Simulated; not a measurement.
# Y8Pt8Cl8, r2SCAN: a self-consistent calculation at fixed positions

Program: an electronic-structure code (development build), plane waves with its own PAW datasets. The cell is disordered. It was generated, and needn't be a real material.

## Input

Lengths are in Å, energies in eV and positions fractional. Keys for the starting density, mixing and convergence are left out.

```yaml
crystal:
  lattice:
    - [6.898177, 1.016238, 1.239083]
    - [-1.480909, 8.093529, -0.361714]
    - [-0.557339, -0.349815, 8.060209]
  atoms:
    - { symbol: "Y", position: [0.382376, 0.156485, 0.628326] }
    - { symbol: "Y", position: [0.623161, 0.544045, 0.570731] }
    - { symbol: "Y", position: [0.991425, 0.391512, 0.241467] }
    - { symbol: "Y", position: [0.227995, 0.700303, 0.725741] }
    - { symbol: "Y", position: [0.829589, 0.56491, 0.90774] }
    - { symbol: "Y", position: [0.715085, 0.763244, 0.256441] }
    - { symbol: "Y", position: [0.748424, 0.925814, 0.625213] }
    - { symbol: "Y", position: [0.884045, 0.18621, 0.906558] }
    - { symbol: Pt, position: [0.64127, 0.198692, 0.224852] }
    - { symbol: Pt, position: [0.993554, 0.876962, 0.986698] }
    - { symbol: Pt, position: [0.20814, 0.411103, 0.910945] }
    - { symbol: Pt, position: [0.01094, 0.419711, 0.598259] }
    - { symbol: Pt, position: [0.33241, 0.618591, 0.323084] }
    - { symbol: Pt, position: [0.487076, 0.086741, 0.951043] }
    - { symbol: Pt, position: [0.180103, 0.088559, 0.156893] }
    - { symbol: Pt, position: [0.378636, 0.833154, 0.104016] }
    - { symbol: Cl, position: [0.083759, 0.699988, 0.176651] }
    - { symbol: Cl, position: [0.536012, 0.356874, 0.85925] }
    - { symbol: Cl, position: [0.458305, 0.559475, 0.036969] }
    - { symbol: Cl, position: [0.310255, 0.342801, 0.386184] }
    - { symbol: Cl, position: [0.425083, 0.856991, 0.47948] }
    - { symbol: Cl, position: [0.03469, 0.137243, 0.517274] }
    - { symbol: Cl, position: [0.007625, 0.670769, 0.440132] }
    - { symbol: Cl, position: [0.383887, 0.320098, 0.119414] }
kpoints:
  mp_grid: { grid: [3, 3, 3], shift: [0.0, 0.0, 0.5] }
magnetization:
  spin_polarized: false
scf:
  occupations: { method: fermi_dirac }
  lower_state_search: "off"
hamiltonian:
  pseudopotentials: { kind: paw }
  xc: r2scan
basis:
  ecutwfc: 500
```

## Result

- Free energy: -139839.4399 eV per cell, -5826.6433 eV per atom (its zero depends on the PAW datasets)
- Energy extrapolated to zero smearing: -139839.2295 eV per cell
- Valence electrons: 288
- k-points at the start of the run: 14
- Spin: not polarised

Electrons near each atom are the smooth valence density's integral over a sphere (radii in Å: Y 1.40, Pt 1.40, Cl 1.28). The spheres may overlap, only waves up to 11 Å⁻¹ are summed, and the values aren't ionic charges.

| Atom | Electrons |
|---|---|
| Y 1 | 8.92 |
| Y 2 | 8.96 |
| Y 3 | 9.04 |
| Y 4 | 8.92 |
| Y 5 | 9.06 |
| Y 6 | 9.03 |
| Y 7 | 8.94 |
| Y 8 | 8.97 |
| Pt 9 | 16.99 |
| Pt 10 | 17.20 |
| Pt 11 | 17.33 |
| Pt 12 | 17.19 |
| Pt 13 | 17.50 |
| Pt 14 | 17.29 |
| Pt 15 | 17.23 |
| Pt 16 | 17.32 |
| Cl 17 | 6.82 |
| Cl 18 | 6.79 |
| Cl 19 | 6.86 |
| Cl 20 | 6.63 |
| Cl 21 | 6.50 |
| Cl 22 | 6.39 |
| Cl 23 | 6.61 |
| Cl 24 | 7.07 |

Long-wave Fourier components of the smooth valence density, as its integral over the cell times exp(-iG·r), in electrons:

| h k l | d, Å | Re | Im |
|---|---|---|---|
| 0 1 0 | 8.208 | -9.95 | -8.16 |
| 0 0 1 | 8.026 | 38.0 | -24.8 |
| 1 0 0 | 7.041 | -2.93 | -38.0 |
| 0 1 -1 | 5.951 | 15.6 | 2.05 |
| 1 0 1 | 5.572 | -20.9 | 1.83 |
| 0 1 1 | 5.548 | 35.9 | -16.6 |
| 1 -1 0 | 5.438 | -17.5 | 7.50 |
| 1 1 0 | 5.255 | -12.1 | 12.3 |
| 1 0 -1 | 5.053 | 7.07 | -26.9 |
| 1 -1 1 | 4.782 | 4.73 | -19.7 |
| 1 1 1 | 4.455 | 1.71 | -5.16 |
| 1 1 -1 | 4.340 | 17.1 | 30.0 |
| 1 -1 -1 | 4.266 | 1.56 | -23.7 |
| 0 2 0 | 4.104 | -5.07 | -4.99 |

This state isn't known to be the ground state.
